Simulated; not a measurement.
# Ba4Mg8, r2SCAN: a self-consistent calculation at fixed positions

Program: an electronic-structure code (development build), plane waves with its own PAW datasets. The cell is a slab in vacuum. It was generated, and needn't be a real material.

## Input

Lengths are in Å, energies in eV and positions fractional. Keys for the starting density, mixing and convergence are left out.

```yaml
crystal:
  lattice:
    - [12.695818, 0.0, 0.0]
    - [-1.91858, -6.723877, 0.0]
    - [0.0, 0.0, 21.80342405]
  atoms:
    - { symbol: Ba, position: [0.159556, 0.108446, 0.52342257] }
    - { symbol: Ba, position: [0.71663, 0.4142, 0.54837219] }
    - { symbol: Ba, position: [0.495209, 0.230594, 0.44864748] }
    - { symbol: Ba, position: [0.037277, 0.51948, 0.45574589] }
    - { symbol: Mg, position: [0.453908, 0.051775, 0.61015298] }
    - { symbol: Mg, position: [0.772048, 0.132001, 0.39331606] }
    - { symbol: Mg, position: [0.340985, 0.738439, 0.47411659] }
    - { symbol: Mg, position: [0.7585, 0.667882, 0.38984703] }
    - { symbol: Mg, position: [0.446031, 0.542627, 0.57801067] }
    - { symbol: Mg, position: [0.871261, 0.948924, 0.5142353] }
    - { symbol: Mg, position: [0.959704, 0.023452, 0.39113805] }
    - { symbol: Mg, position: [0.628139, 0.865485, 0.4958133] }
kpoints:
  mp_grid: { grid: [2, 3, 1], shift: [0.5, 0.0, 0.0] }
magnetization:
  spin_polarized: false
scf:
  occupations: { method: fermi_dirac }
  lower_state_search: "off"
hamiltonian:
  pseudopotentials: { kind: paw }
  xc: r2scan
efield:
  axis: 3
  dipole_correction: true
  amplitude: 0.047
basis:
  ecutwfc: 500
```

## Result

- Free energy: -39262.9172 eV per cell, -3271.9098 eV per atom (its zero depends on the PAW datasets)
- Energy extrapolated to zero smearing: -39262.7159 eV per cell
- Valence electrons: 120
- k-points at the start of the run: 3
- Spin: not polarised

Electrons near each atom are the smooth valence density's integral over a sphere (radii in Å: Ba 1.40, Mg 1.40). The spheres may overlap, only waves up to 11 Å⁻¹ are summed, and the values aren't ionic charges.

| Atom | Electrons |
|---|---|
| Ba 1 | 7.32 |
| Ba 2 | 7.35 |
| Ba 3 | 7.35 |
| Ba 4 | 7.32 |
| Mg 5 | 8.67 |
| Mg 6 | 8.79 |
| Mg 7 | 8.74 |
| Mg 8 | 8.71 |
| Mg 9 | 8.71 |
| Mg 10 | 8.79 |
| Mg 11 | 8.85 |
| Mg 12 | 8.78 |

Long-wave Fourier components of the smooth valence density, as its integral over the cell times exp(-iG·r), in electrons:

| h k l | d, Å | Re | Im |
|---|---|---|---|
| 0 0 1 | 21.803 | -107 | -10.2 |
| 1 0 0 | 12.209 | -9.71 | 20.5 |
| 0 0 2 | 10.902 | 72.3 | 15.2 |
| 1 0 1 | 10.652 | 21.8 | -31.4 |
| 1 0 -1 | 10.652 | -4.16 | -1.32 |
| 1 0 2 | 8.132 | -25.0 | 29.0 |
| 1 0 -2 | 8.132 | 12.3 | -16.5 |
| 0 0 3 | 7.268 | -32.5 | -12.8 |
| 0 1 0 | 6.724 | 17.4 | 2.88 |
| 1 -1 0 | 6.720 | 8.33 | 8.23 |
| 0 1 1 | 6.425 | -12.7 | -7.66 |
| 0 1 -1 | 6.425 | -16.3 | 0.12 |
| 1 -1 1 | 6.422 | -1.79 | -11.6 |
| 1 -1 -1 | 6.422 | -12.5 | -5.03 |

This state isn't known to be the ground state.
